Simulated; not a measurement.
# CH4, LC-ωPBE: a self-consistent calculation at fixed positions

Program: an electronic-structure code (development build), plane waves with its own PAW datasets. The system is an isolated atom, molecule or cluster in a periodic box.

## Input

Lengths are in Å, energies in eV and positions fractional. Keys for the starting density, mixing and convergence are left out.

```yaml
crystal:
  lattice:
    - [11.90522, 0.0, 0.0]
    - [0.0, 11.867895, 0.0]
    - [0.0, 0.0, 11.791766]
  atoms:
    - { symbol: C, position: [0.490172364, 0.514011482, 0.500671077] }
    - { symbol: H, position: [0.505817982, 0.432508008, 0.538710805] }
    - { symbol: H, position: [0.431152008, 0.501955515, 0.435300313] }
    - { symbol: H, position: [0.460645583, 0.567491992, 0.564699687] }
    - { symbol: H, position: [0.568847992, 0.543355967, 0.466291565] }
kpoints:
  mp_grid: { grid: [1, 1, 1], shift: [0, 0, 0] }
magnetization:
  spin_polarized: true
scf:
  occupations: { method: fermi_dirac }
hamiltonian:
  pseudopotentials: { kind: paw }
  xc: lc_wpbe
total_charge: -1
basis:
  ecutwfc: 420
```

## Result

- Free energy: -318.4322 eV per cell, -63.6864 eV per atom (its zero depends on the PAW datasets)
- Valence electrons: 9
- k-points at the start of the run: 1
- Spin: collinear, with every site's spin moment under 0.01 μB

Electrons near each atom are the smooth valence density's integral over a sphere (radii in Å: C 1.06, H 0.66). The spheres may overlap, only waves up to 11 Å⁻¹ are summed, and the values aren't ionic charges.

| Atom | Electrons |
|---|---|
| C 1 | 4.73 |
| H 2 | 0.89 |
| H 3 | 0.92 |
| H 4 | 0.93 |
| H 5 | 0.89 |

Long-wave Fourier components of the smooth valence density, as its integral over the cell times exp(-iG·r), in electrons:

| h k l | d, Å | Re | Im |
|---|---|---|---|
| 1 0 0 | 11.905 | -7.50 | -0.44 |
| 0 1 0 | 11.868 | -7.49 | 0.61 |
| 0 0 1 | 11.792 | -7.50 | 0.05 |
| 1 1 0 | 8.405 | 7.12 | -0.14 |
| 1 -1 0 | 8.405 | 7.07 | 0.98 |
| 1 0 1 | 8.378 | 7.12 | 0.31 |
| 1 0 -1 | 8.378 | 7.10 | 0.47 |
| 0 1 1 | 8.365 | 7.10 | -0.57 |
| 0 1 -1 | 8.365 | 7.10 | -0.57 |
| 1 1 1 | 6.844 | -6.74 | 0.24 |
| 1 1 -1 | 6.844 | -6.74 | 0.06 |
| 1 -1 1 | 6.844 | -6.70 | -0.91 |
| 1 -1 -1 | 6.844 | -6.69 | -0.89 |
| 2 0 0 | 5.953 | 6.35 | 0.79 |

This state isn't known to be the ground state.
